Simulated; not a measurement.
# H6Cs2Be2, PBE: a self-consistent calculation at fixed positions

Program: an electronic-structure code (development build), plane waves with its own PAW datasets. The cell is strained, with displaced atoms. It was generated, and needn't be a real material.

## Input

Lengths are in Å, energies in eV and positions fractional. Keys for the starting density, mixing and convergence are left out.

```yaml
crystal:
  lattice:
    - [5.176132, 4.7e-05, -1.0e-06]
    - [5.4e-05, 6.028271, -1.3e-05]
    - [-2.457986, -3.8e-05, 7.578497]
  atoms:
    - { symbol: H, position: [0.912048, 0.266009, 0.641912] }
    - { symbol: H, position: [0.081674, 0.759927, 0.350946] }
    - { symbol: Cs, position: [0.1801, 0.7483, 0.774942] }
    - { symbol: Cs, position: [0.795902, 0.240198, 0.226388] }
    - { symbol: H, position: [0.709988, 0.460387, 0.842012] }
    - { symbol: H, position: [0.312319, 0.970992, 0.18097] }
    - { symbol: H, position: [0.300212, 0.553856, 0.176854] }
    - { symbol: H, position: [0.692605, 0.039382, 0.822881] }
    - { symbol: Be, position: [0.756379, 0.247145, 0.757552] }
    - { symbol: Be, position: [0.222594, 0.739271, 0.236296] }
kpoints:
  mp_grid: { grid: [4, 3, 3], shift: [0.5, 0.0, 0.5] }
magnetization:
  spin_polarized: false
scf:
  occupations: { method: fermi_dirac }
  lower_state_search: "off"
hamiltonian:
  pseudopotentials: { kind: paw }
  xc: pbe
basis:
  ecutwfc: 420
```

## Result

- Free energy: -11623.1837 eV per cell, -1162.3184 eV per atom (its zero depends on the PAW datasets)
- Energy extrapolated to zero smearing: -11623.1837 eV per cell
- Valence electrons: 28
- k-points at the start of the run: 18
- Spin: not polarised

Electrons near each atom are the smooth valence density's integral over a sphere (radii in Å: H 0.66, Cs 1.40, Be 1.31). The spheres may overlap, only waves up to 11 Å⁻¹ are summed, and the values aren't ionic charges.

| Atom | Electrons |
|---|---|
| H 1 | 0.70 |
| H 2 | 0.72 |
| Cs 3 | 6.68 |
| Cs 4 | 6.68 |
| H 5 | 0.67 |
| H 6 | 0.65 |
| H 7 | 0.73 |
| H 8 | 0.69 |
| Be 9 | 2.11 |
| Be 10 | 2.25 |

Long-wave Fourier components of the smooth valence density, as its integral over the cell times exp(-iG·r), in electrons:

| h k l | d, Å | Re | Im |
|---|---|---|---|
| 0 0 1 | 7.579 | 3.12 | -0.13 |
| 0 1 0 | 6.028 | 0.28 | 0.04 |
| 1 0 0 | 4.924 | 4.79 | 0.38 |
| 1 0 -1 | 4.872 | -5.01 | -0.66 |
| 0 1 -1 | 4.718 | 6.15 | 0.50 |
| 0 1 1 | 4.718 | -6.25 | -0.34 |
| 1 1 0 | 3.813 | 11.7 | 0.96 |
| 1 -1 0 | 3.813 | -12.0 | -0.45 |
| 1 1 -1 | 3.789 | 2.86 | 0.56 |
| 1 -1 -1 | 3.789 | -3.33 | -0.15 |
| 0 0 2 | 3.789 | -12.8 | 0.14 |
| 1 0 1 | 3.647 | 1.04 | 0.57 |
| 1 0 -2 | 3.585 | -2.84 | -0.22 |
| 0 1 -2 | 3.208 | 2.42 | -0.10 |

This state isn't known to be the ground state.
